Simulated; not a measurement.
# Cu2S3, a composed functional: a self-consistent calculation at fixed positions

Program: an electronic-structure code (development build), plane waves with its own PAW datasets. The system is an isolated atom, molecule or cluster in a periodic box.

## Input

Lengths are in Å, energies in eV and positions fractional. Keys for the starting density, mixing and convergence are left out.

```yaml
crystal:
  lattice:
    - [13.411398, 0.0, 0.0]
    - [0.0, 12.010913, 0.0]
    - [0.0, 0.0, 10.861066]
  atoms:
    - { symbol: Cu, position: [0.431801838, 0.51755458, 0.465464263] }
    - { symbol: S, position: [0.553014389, 0.655122877, 0.505469895] }
    - { symbol: S, position: [0.497734703, 0.344877123, 0.467425802] }
    - { symbol: Cu, position: [0.691136649, 0.625237028, 0.38138883] }
    - { symbol: S, position: [0.308863351, 0.54094404, 0.61861117] }
kpoints:
  mp_grid: { grid: [1, 1, 1], shift: [0.0, 0.0, 0.0] }
magnetization:
  spin_polarized: false
scf:
  occupations: { method: fermi_dirac }
  lower_state_search: "off"
hamiltonian:
  pseudopotentials: { kind: paw }
  xc: { exchange: slater, correlation: lda }
basis:
  ecutwfc: 420
```

## Result

- Free energy: -15710.5338 eV per cell, -3142.1068 eV per atom (its zero depends on the PAW datasets)
- Energy extrapolated to zero smearing: -15710.2975 eV per cell
- Valence electrons: 56
- k-points at the start of the run: 1
- Spin: not polarised

Electrons near each atom are the smooth valence density's integral over a sphere (radii in Å: Cu 1.40, S 1.32). The spheres may overlap, only waves up to 11 Å⁻¹ are summed, and the values aren't ionic charges.

| Atom | Electrons |
|---|---|
| Cu 1 | 18.36 |
| S 2 | 5.00 |
| S 3 | 4.91 |
| Cu 4 | 18.02 |
| S 5 | 4.86 |

Long-wave Fourier components of the smooth valence density, as its integral over the cell times exp(-iG·r), in electrons:

| h k l | d, Å | Re | Im |
|---|---|---|---|
| 1 0 0 | 13.411 | -37.2 | 5.86 |
| 0 1 0 | 12.011 | -43.5 | 16.5 |
| 0 0 1 | 10.861 | -47.0 | -13.4 |
| 1 1 0 | 8.947 | 17.8 | -7.20 |
| 1 -1 0 | 8.947 | 40.5 | 6.39 |
| 1 0 1 | 8.440 | 46.0 | 4.57 |
| 1 0 -1 | 8.440 | 19.8 | -10.6 |
| 0 1 1 | 8.056 | 43.8 | -3.08 |
| 0 1 -1 | 8.056 | 29.7 | -21.8 |
| 1 1 1 | 6.906 | -29.1 | 6.98 |
| 1 1 -1 | 6.906 | -6.02 | 1.57 |
| 1 -1 1 | 6.906 | -41.6 | -20.7 |
| 1 -1 -1 | 6.906 | -27.2 | 7.91 |
| 2 0 0 | 6.706 | 4.02 | 1.71 |

This state isn't known to be the ground state.
